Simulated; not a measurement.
# F, a composed functional: a self-consistent calculation at fixed positions

Program: an electronic-structure code (development build), plane waves with its own PAW datasets. The system is an isolated atom, molecule or cluster in a periodic box.

## Input

Lengths are in Å, energies in eV and positions fractional. Keys for the starting density, mixing and convergence are left out.

```yaml
crystal:
  lattice:
    - [10.01528, 0.0, 0.0]
    - [0.0, 9.29253, 0.0]
    - [0.0, 0.0, 9.201241]
  atoms:
    - { symbol: F, position: [0.278968, 0.296293, 0.387538] }
kpoints:
  mp_grid: { grid: [1, 1, 1], shift: [0.0, 0.0, 0.0] }
magnetization:
  spin_polarized: false
scf:
  occupations: { method: fermi_dirac, width: 0.0188 }
  lower_state_search: "off"
hamiltonian:
  pseudopotentials: { kind: paw }
  xc: { exchange: rpw86, correlation: lda }
basis:
  ecutwfc: 420
```

## Result

- Free energy: -820.1887 eV per cell, -820.1887 eV per atom (its zero depends on the PAW datasets)
- Energy extrapolated to zero smearing: -820.1633 eV per cell
- Valence electrons: 7
- k-points at the start of the run: 1
- Spin: not polarised

Electrons near each atom are the smooth valence density's integral over a sphere (radii in Å: F 0.96). The spheres may overlap, only waves up to 11 Å⁻¹ are summed, and the values aren't ionic charges.

| Atom | Electrons |
|---|---|
| F 1 | 6.23 |

Long-wave Fourier components of the smooth valence density, as its integral over the cell times exp(-iG·r), in electrons:

| h k l | d, Å | Re | Im |
|---|---|---|---|
| 1 0 0 | 10.015 | -1.23 | -6.69 |
| 0 1 0 | 9.293 | -1.94 | -6.49 |
| 0 0 1 | 9.201 | -5.15 | -4.40 |
| 1 1 0 | 6.812 | -5.87 | 3.00 |
| 1 -1 0 | 6.812 | 6.56 | 0.72 |
| 1 0 1 | 6.776 | -3.30 | 5.70 |
| 1 0 -1 | 6.776 | 5.12 | 4.16 |
| 0 1 1 | 6.538 | -2.65 | 6.00 |
| 0 1 -1 | 6.538 | 5.52 | 3.56 |
| 1 1 1 | 5.475 | 6.21 | 1.48 |
| 1 1 -1 | 5.475 | 2.44 | -5.91 |
| 1 -1 1 | 5.475 | -4.38 | -4.65 |
| 1 -1 -1 | 5.475 | -5.28 | 3.60 |
| 2 0 0 | 5.008 | -5.87 | 2.23 |

This state isn't known to be the ground state.
